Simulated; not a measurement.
# O8K4Sb2Li2, a composed functional: a self-consistent calculation at fixed positions

Program: an electronic-structure code (development build), plane waves with its own PAW datasets. The cell is a known structure type with other elements put in, at an estimated volume. It was generated, and needn't be a real material.

## Input

Lengths are in Å, energies in eV and positions fractional. Keys for the starting density, mixing and convergence are left out.

```yaml
crystal:
  lattice:
    - [5.741369, 0.0, 0.0]
    - [2.870684, -5.888657, 0.0]
    - [0.0, 0.0, -7.891013]
  atoms:
    - { symbol: O, position: [0.3648, 0.2704, 0.3687] }
    - { symbol: O, position: [0.6352, 0.7296, 0.8687] }
    - { symbol: K, position: [0.3953, 0.2094, 0.0] }
    - { symbol: K, position: [0.6047, 0.7906, 0.5] }
    - { symbol: O, position: [0.1687, 0.6626, 0.5136] }
    - { symbol: O, position: [0.8313, 0.3374, 0.0136] }
    - { symbol: Sb, position: [0.3031, 0.3938, 0.5543] }
    - { symbol: Sb, position: [0.6969, 0.6062, 0.0543] }
    - { symbol: Li, position: [0.7932, 0.4136, 0.7661] }
    - { symbol: Li, position: [0.2068, 0.5864, 0.2661] }
    - { symbol: O, position: [0.1039, 0.3212, 0.6587] }
    - { symbol: O, position: [0.8961, 0.6788, 0.1587] }
    - { symbol: O, position: [0.5749, 0.3212, 0.6587] }
    - { symbol: O, position: [0.4251, 0.6788, 0.1587] }
    - { symbol: K, position: [0.9357, 0.1286, 0.3484] }
    - { symbol: K, position: [0.0643, 0.8714, 0.8484] }
kpoints:
  mp_grid: { grid: [4, 3, 3], shift: [0.0, 0.0, 0.0] }
magnetization:
  spin_polarized: false
scf:
  occupations: { method: tetrahedron }
  lower_state_search: "off"
hamiltonian:
  pseudopotentials: { kind: paw }
  xc: { exchange: r2scan, correlation: pbe }
basis:
  ecutwfc: 500
```

## Result

- Free energy: -24123.0043 eV per cell, -1507.6878 eV per atom (its zero depends on the PAW datasets)
- Valence electrons: 120
- k-points at the start of the run: 14
- Spin: not polarised

Electrons near each atom are the smooth valence density's integral over a sphere (radii in Å: O 0.95, K 1.40, Sb 1.40, Li 1.40). The spheres may overlap, only waves up to 11 Å⁻¹ are summed, and the values aren't ionic charges.

| Atom | Electrons |
|---|---|
| O 1 | 6.03 |
| O 2 | 6.03 |
| K 3 | 7.81 |
| K 4 | 7.81 |
| O 5 | 6.06 |
| O 6 | 6.06 |
| Sb 7 | 17.29 |
| Sb 8 | 17.29 |
| Li 9 | 4.15 |
| Li 10 | 4.15 |
| O 11 | 6.03 |
| O 12 | 6.03 |
| O 13 | 6.03 |
| O 14 | 6.03 |
| K 15 | 7.81 |
| K 16 | 7.81 |

Long-wave Fourier components of the smooth valence density, as its integral over the cell times exp(-iG·r), in electrons:

| h k l | d, Å | Re | Im |
|---|---|---|---|
| 0 1 0 | 5.889 | -27.4 | 0.00 |
| 1 0 0 | 5.161 | -7.70 | 0.00 |
| 1 1 0 | 5.161 | -7.70 | 0.00 |
| 0 1 1 | 4.719 | 7.14 | 14.6 |
| 0 1 -1 | 4.719 | -7.14 | 14.6 |
| 1 0 1 | 4.319 | 2.87 | 25.1 |
| 1 0 -1 | 4.319 | -2.87 | 25.1 |
| 1 1 1 | 4.319 | -2.87 | -25.1 |
| 1 1 -1 | 4.319 | 2.87 | -25.1 |
| 0 0 2 | 3.946 | 21.0 | -11.3 |
| 0 1 2 | 3.278 | -9.21 | 23.1 |
| 0 1 -2 | 3.278 | -9.21 | -23.1 |
| 1 -1 0 | 3.241 | 20.8 | 0.00 |
| 1 2 0 | 3.241 | 20.8 | 0.00 |

This state isn't known to be the ground state.
